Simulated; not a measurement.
# PdRb2Cl6, r2SCAN: a self-consistent calculation at fixed positions

Program: an electronic-structure code (development build), plane waves with its own PAW datasets. The cell is disordered. It was generated, and needn't be a real material.

## Input

Lengths are in Å, energies in eV and positions fractional. Keys for the starting density, mixing and convergence are left out.

```yaml
crystal:
  lattice:
    - [6.835989, -0.85933, 1.729662]
    - [0.530862, 5.609742, 0.009277]
    - [1.401121, 0.153082, 6.774577]
  atoms:
    - { symbol: Pd, position: [0.625677, 0.84892, 0.75895] }
    - { symbol: Rb, position: [0.279795, 0.280086, 0.305648] }
    - { symbol: Rb, position: [0.930604, 0.399669, 0.955477] }
    - { symbol: Cl, position: [0.043611, 0.760382, 0.527727] }
    - { symbol: Cl, position: [0.425941, 0.270086, 0.784112] }
    - { symbol: Cl, position: [0.251825, 0.898194, 0.727067] }
    - { symbol: Cl, position: [0.190602, 0.78701, 0.108933] }
    - { symbol: Cl, position: [0.822331, 0.926583, 0.29006] }
    - { symbol: Cl, position: [0.620186, 0.536403, 0.44868] }
kpoints:
  mp_grid: { grid: [3, 3, 3], shift: [0.0, 0.0, 0.5] }
magnetization:
  spin_polarized: false
scf:
  occupations: { method: fermi_dirac }
  lower_state_search: "off"
hamiltonian:
  pseudopotentials: { kind: paw }
  xc: r2scan
basis:
  ecutwfc: 500
```

## Result

- Free energy: -20046.9322 eV per cell, -2227.4369 eV per atom (its zero depends on the PAW datasets)
- Energy extrapolated to zero smearing: -20046.7983 eV per cell
- Valence electrons: 78
- k-points at the start of the run: 14
- Spin: not polarised

Electrons near each atom are the smooth valence density's integral over a sphere (radii in Å: Pd 1.40, Rb 1.40, Cl 1.28). The spheres may overlap, only waves up to 11 Å⁻¹ are summed, and the values aren't ionic charges.

| Atom | Electrons |
|---|---|
| Pd 1 | 16.87 |
| Rb 2 | 7.46 |
| Rb 3 | 7.45 |
| Cl 4 | 6.15 |
| Cl 5 | 6.15 |
| Cl 6 | 6.13 |
| Cl 7 | 6.17 |
| Cl 8 | 6.15 |
| Cl 9 | 6.11 |

Long-wave Fourier components of the smooth valence density, as the integral over the cell of the density times exp(-iG·r), in electrons:

| h k l | d, Å | Re | Im |
|---|---|---|---|
| 1 0 0 | 6.402 | -5.42 | 1.00 |
| 0 0 1 | 6.234 | -2.71 | 12.6 |
| 1 0 1 | 5.928 | -2.56 | -16.7 |
| 0 1 0 | 5.622 | 7.49 | 15.0 |
| 1 -1 0 | 4.340 | 5.42 | 0.03 |
| 0 1 1 | 4.308 | -9.86 | 2.96 |
| 1 1 0 | 4.118 | -11.6 | 1.73 |
| 1 1 1 | 4.098 | 5.16 | -17.4 |
| 1 -1 1 | 4.060 | -18.2 | -1.72 |
| 0 1 -1 | 4.053 | 8.95 | -12.4 |
| 1 0 -1 | 3.732 | 9.36 | 10.9 |
| 2 0 1 | 3.536 | 11.1 | 14.7 |
| 1 0 2 | 3.450 | 9.75 | -5.50 |
| 1 -1 -1 | 3.211 | -5.03 | 10.2 |

This state isn't known to be the ground state.
